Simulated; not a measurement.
# Au2InLu, a composed functional: a self-consistent calculation at fixed positions

Program: an electronic-structure code (development build), plane waves with its own PAW datasets. The cell is strained, with displaced atoms. It was generated, and needn't be a real material.

## Input

Lengths are in Å, energies in eV and positions fractional. Keys for the starting density, mixing and convergence are left out.

```yaml
crystal:
  lattice:
    - [-0.085949, 3.309859, 3.287052]
    - [3.288756, 0.001119, 3.199983]
    - [3.311738, 3.245772, -0.021862]
  atoms:
    - { symbol: Au, position: [0.275314, 0.240226, 0.210261] }
    - { symbol: Au, position: [0.766842, 0.769135, 0.727581] }
    - { symbol: In, position: [0.010291, 0.987353, 0.98416] }
    - { symbol: Lu, position: [0.527433, 0.518754, 0.475941] }
kpoints:
  mp_grid: { grid: [3, 3, 3], shift: [0, 0, 0] }
magnetization:
  spin_polarized: false
scf:
  occupations: { method: fermi_dirac }
hamiltonian:
  pseudopotentials: { kind: paw }
  xc: { exchange: pbesol, correlation: pbesol, exx: { coeff: 0.266 } }
basis:
  ecutwfc: 420
```

## Result

The hybrid ran on the mesh above. Its free energy and density were then corrected to a 5×5×5 mesh, by adding the change that a PBEsol run showed between the two meshes.

- Free energy: -46296.0746 eV per cell, -11574.0187 eV per atom (its zero depends on the PAW datasets)
- Valence electrons: 76
- k-points at the start of the run: 14
- Spin: not polarised

Electrons near each atom are the smooth valence density's integral over a sphere (radii in Å: Au 1.40, In 1.40, Lu 1.40). The spheres may overlap, only waves up to 11 Å⁻¹ are summed, and the values aren't ionic charges.

| Atom | Electrons |
|---|---|
| Au 1 | 18.11 |
| Au 2 | 18.12 |
| In 3 | 11.69 |
| Lu 4 | 23.09 |

Long-wave Fourier components of the smooth valence density, as its integral over the cell times exp(-iG·r), in electrons:

| h k l | d, Å | Re | Im |
|---|---|---|---|
| 1 0 0 | 3.891 | -10.9 | 2.87 |
| 0 0 1 | 3.791 | -8.65 | -1.72 |
| 1 1 1 | 3.760 | -13.5 | 3.60 |
| 0 1 0 | 3.756 | -7.66 | 2.91 |
| 0 1 1 | 3.341 | 1.36 | -2.12 |
| 1 0 1 | 3.276 | 0.98 | -1.70 |
| 1 1 0 | 3.253 | 0.57 | -1.00 |
| 1 0 -1 | 2.370 | 36.8 | -11.4 |
| 1 -1 0 | 2.361 | 38.2 | -3.49 |
| 2 1 1 | 2.331 | 37.1 | -5.87 |
| 1 1 2 | 2.318 | 36.8 | 5.34 |
| 1 2 1 | 2.293 | 36.2 | -2.44 |
| 0 1 -1 | 2.286 | 36.1 | -7.71 |
| 1 -1 -1 | 2.039 | -5.40 | 0.69 |

This state isn't known to be the ground state.
